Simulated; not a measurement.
# Mg16S15N, r2SCAN: a self-consistent calculation at fixed positions

Program: an electronic-structure code (development build), plane waves with its own PAW datasets. The cell is a crystal's, with a point defect. It was generated, and needn't be a real material.

## Input

Lengths are in Å, energies in eV and positions fractional. Keys for the starting density, mixing and convergence are left out.

```yaml
crystal:
  lattice:
    - [-5.20495296, 5.20495296, 5.20495296]
    - [5.20495296, -5.20495296, 5.20495296]
    - [5.20495296, 5.20495296, -5.20495296]
  atoms:
    - { symbol: Mg, position: [0.990951249, 0.990951249, 0.0] }
    - { symbol: Mg, position: [0.990951249, 0.25, 0.740951249] }
    - { symbol: Mg, position: [0.0, 0.5, 0.5] }
    - { symbol: Mg, position: [0.0, 0.75, 0.25] }
    - { symbol: Mg, position: [0.25, 0.990951249, 0.740951249] }
    - { symbol: Mg, position: [0.25, 0.25, 0.5] }
    - { symbol: Mg, position: [0.25, 0.509048751, 0.259048751] }
    - { symbol: Mg, position: [0.25, 0.75, 0.0] }
    - { symbol: Mg, position: [0.5, 0.0, 0.5] }
    - { symbol: Mg, position: [0.509048751, 0.25, 0.259048751] }
    - { symbol: Mg, position: [0.509048751, 0.509048751, 0.0] }
    - { symbol: Mg, position: [0.5, 0.75, 0.75] }
    - { symbol: Mg, position: [0.75, 0.0, 0.25] }
    - { symbol: Mg, position: [0.75, 0.25, 0.0] }
    - { symbol: Mg, position: [0.75, 0.5, 0.75] }
    - { symbol: Mg, position: [0.75, 0.75, 0.5] }
    - { symbol: S, position: [0.5, 0.5, 0.5] }
    - { symbol: S, position: [0.5, 0.75, 0.25] }
    - { symbol: S, position: [0.5, 0.0, 0.0] }
    - { symbol: S, position: [0.5, 0.25, 0.75] }
    - { symbol: S, position: [0.75, 0.5, 0.25] }
    - { symbol: S, position: [0.75, 0.75, 0.0] }
    - { symbol: S, position: [0.75, 0.0, 0.75] }
    - { symbol: S, position: [0.75, 0.25, 0.5] }
    - { symbol: S, position: [0.0, 0.5, 0.0] }
    - { symbol: S, position: [0.0, 0.75, 0.75] }
    - { symbol: S, position: [0.0, 0.0, 0.5] }
    - { symbol: S, position: [0.0, 0.25, 0.25] }
    - { symbol: S, position: [0.25, 0.5, 0.75] }
    - { symbol: S, position: [0.25, 0.75, 0.5] }
    - { symbol: S, position: [0.25, 0.0, 0.25] }
    - { symbol: "N", position: [0.25, 0.25, 0.0], spin: 1.0 }
kpoints:
  mp_grid: { grid: [3, 3, 3], shift: [0.0, 0.0, 0.0] }
magnetization:
  spin_polarized: true
scf:
  occupations: { method: fermi_dirac }
hamiltonian:
  pseudopotentials: { kind: paw }
  xc: r2scan
basis:
  ecutwfc: 500
```

## Result

- Free energy: -44842.8844 eV per cell, -1401.3401 eV per atom (its zero depends on the PAW datasets)
- Energy extrapolated to zero smearing: -44842.8816 eV per cell
- Valence electrons: 255
- k-points at the start of the run: 14 (the crystal's symmetry wasn't imposed)
- Spin: collinear

Electrons near each atom are the smooth valence density's integral over a sphere (radii in Å: Mg 1.40, S 1.32, N 1.02). The spheres may overlap, only waves up to 11 Å⁻¹ are summed, and the values aren't ionic charges. The spin moments are the program's own, from other spheres that don't overlap.

| Atom | Electrons | Spin moment, μB |
|---|---|---|
| Mg 1 | 8.90 | 0.01 |
| Mg 2 | 8.92 | 0.00 |
| Mg 3 | 8.96 | 0.00 |
| Mg 4 | 8.96 | 0.00 |
| Mg 5 | 8.92 | 0.00 |
| Mg 6 | 8.96 | 0.00 |
| Mg 7 | 8.92 | 0.00 |
| Mg 8 | 8.96 | 0.00 |
| Mg 9 | 8.96 | 0.00 |
| Mg 10 | 8.92 | 0.00 |
| Mg 11 | 8.90 | 0.01 |
| Mg 12 | 8.96 | 0.00 |
| Mg 13 | 8.96 | 0.00 |
| Mg 14 | 8.96 | 0.00 |
| Mg 15 | 8.96 | 0.00 |
| Mg 16 | 8.96 | 0.00 |
| S 17 | 5.50 | 0.00 |
| S 18 | 5.49 | 0.01 |
| S 19 | 5.50 | 0.00 |
| S 20 | 5.49 | 0.01 |
| S 21 | 5.49 | 0.01 |
| S 22 | 5.53 | 0.00 |
| S 23 | 5.49 | 0.01 |
| S 24 | 5.53 | 0.00 |
| S 25 | 5.50 | 0.00 |
| S 26 | 5.49 | 0.01 |
| S 27 | 5.50 | 0.00 |
| S 28 | 5.49 | 0.01 |
| S 29 | 5.49 | 0.01 |
| S 30 | 5.53 | 0.00 |
| S 31 | 5.49 | 0.01 |
| N 32 | 4.46 | 0.80 |

Long-wave Fourier components of the smooth valence density, as its integral over the cell times exp(-iG·r), in electrons:

| h k l | d, Å | Re | Im |
|---|---|---|---|
| 0 0 1 | 7.361 | -2.54 | 0.00 |
| 0 1 0 | 7.361 | 0.00 | 2.53 |
| 0 1 -1 | 7.361 | 0.00 | 2.53 |
| 1 0 0 | 7.361 | 0.00 | 2.53 |
| 1 0 -1 | 7.361 | 0.00 | 2.53 |
| 1 -1 0 | 7.361 | -2.54 | 0.00 |
| 1 1 -1 | 5.205 | -0.14 | 0.00 |
| 1 -1 1 | 5.205 | -0.10 | 0.00 |
| 1 -1 -1 | 5.205 | -0.10 | 0.00 |
| 0 1 1 | 4.250 | 0.00 | 1.54 |
| 0 1 -2 | 4.250 | 0.00 | 1.54 |
| 0 2 -1 | 4.250 | 1.42 | 0.00 |
| 1 0 1 | 4.250 | 0.00 | 1.54 |
| 1 0 -2 | 4.250 | 0.00 | 1.54 |

This state isn't known to be the ground state.
